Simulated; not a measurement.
# Be2Li2P2, a composed functional: a self-consistent calculation at fixed positions

Program: an electronic-structure code (development build), plane waves with its own PAW datasets. The cell is strained, with displaced atoms. It was generated, and needn't be a real material.

## Input

Lengths are in Å, energies in eV and positions fractional. Keys for the starting density, mixing and convergence are left out.

```yaml
crystal:
  lattice:
    - [3.687011, -0.019133, 0.050262]
    - [-0.019133, 3.548233, -0.060999]
    - [0.083822, -0.101727, 6.130312]
  atoms:
    - { symbol: Be, position: [0.933494, 0.999552, 0.007064] }
    - { symbol: Be, position: [0.47288, 0.553684, 0.981707] }
    - { symbol: Li, position: [0.516042, 0.044621, 0.644376] }
    - { symbol: Li, position: [0.058806, 0.504579, 0.325571] }
    - { symbol: P, position: [0.456811, 0.062998, 0.199717] }
    - { symbol: P, position: [0.03103, 0.589881, 0.781897] }
kpoints:
  mp_grid: { grid: [5, 5, 3], shift: [0.0, 0.0, 0.0] }
magnetization:
  spin_polarized: false
scf:
  occupations: { method: fermi_dirac, width: 0.0773 }
  lower_state_search: "off"
hamiltonian:
  pseudopotentials: { kind: paw }
  xc: { exchange: { b88: 0.3, rpbe: 0.7 }, correlation: pbesol }
basis:
  ecutwfc: 420
```

## Result

- Free energy: -2124.8849 eV per cell, -354.1475 eV per atom (its zero depends on the PAW datasets)
- Energy extrapolated to zero smearing: -2124.8847 eV per cell
- Valence electrons: 20
- k-points at the start of the run: 38
- Spin: not polarised

Electrons near each atom are the smooth valence density's integral over a sphere (radii in Å: Be 1.31, Li 1.40, P 1.39). The spheres may overlap, only waves up to 11 Å⁻¹ are summed, and the values aren't ionic charges.

| Atom | Electrons |
|---|---|
| Be 1 | 2.37 |
| Be 2 | 2.31 |
| Li 3 | 2.69 |
| Li 4 | 2.86 |
| P 5 | 4.84 |
| P 6 | 4.83 |

Long-wave Fourier components of the smooth valence density, as the integral over the cell of the density times exp(-iG·r), in electrons:

| h k l | d, Å | Re | Im |
|---|---|---|---|
| 0 0 1 | 6.126 | 2.29 | -0.01 |
| 1 0 0 | 3.686 | -0.13 | -1.61 |
| 0 1 0 | 3.547 | 0.17 | 0.17 |
| 1 0 1 | 3.197 | -0.81 | 0.96 |
| 1 0 -1 | 3.121 | 0.99 | -0.65 |
| 0 1 -1 | 3.115 | 1.43 | 0.96 |
| 0 0 2 | 3.063 | -3.74 | -0.58 |
| 0 1 1 | 3.026 | -1.31 | 0.23 |
| 1 -1 0 | 2.568 | -4.72 | -0.61 |
| 1 1 0 | 2.543 | -4.49 | 2.41 |
| 1 -1 1 | 2.406 | 2.27 | -0.11 |
| 1 0 2 | 2.388 | -0.01 | 4.42 |
| 0 1 -2 | 2.358 | 1.54 | 3.74 |
| 1 1 -1 | 2.353 | 2.05 | -0.78 |

This state isn't known to be the ground state.
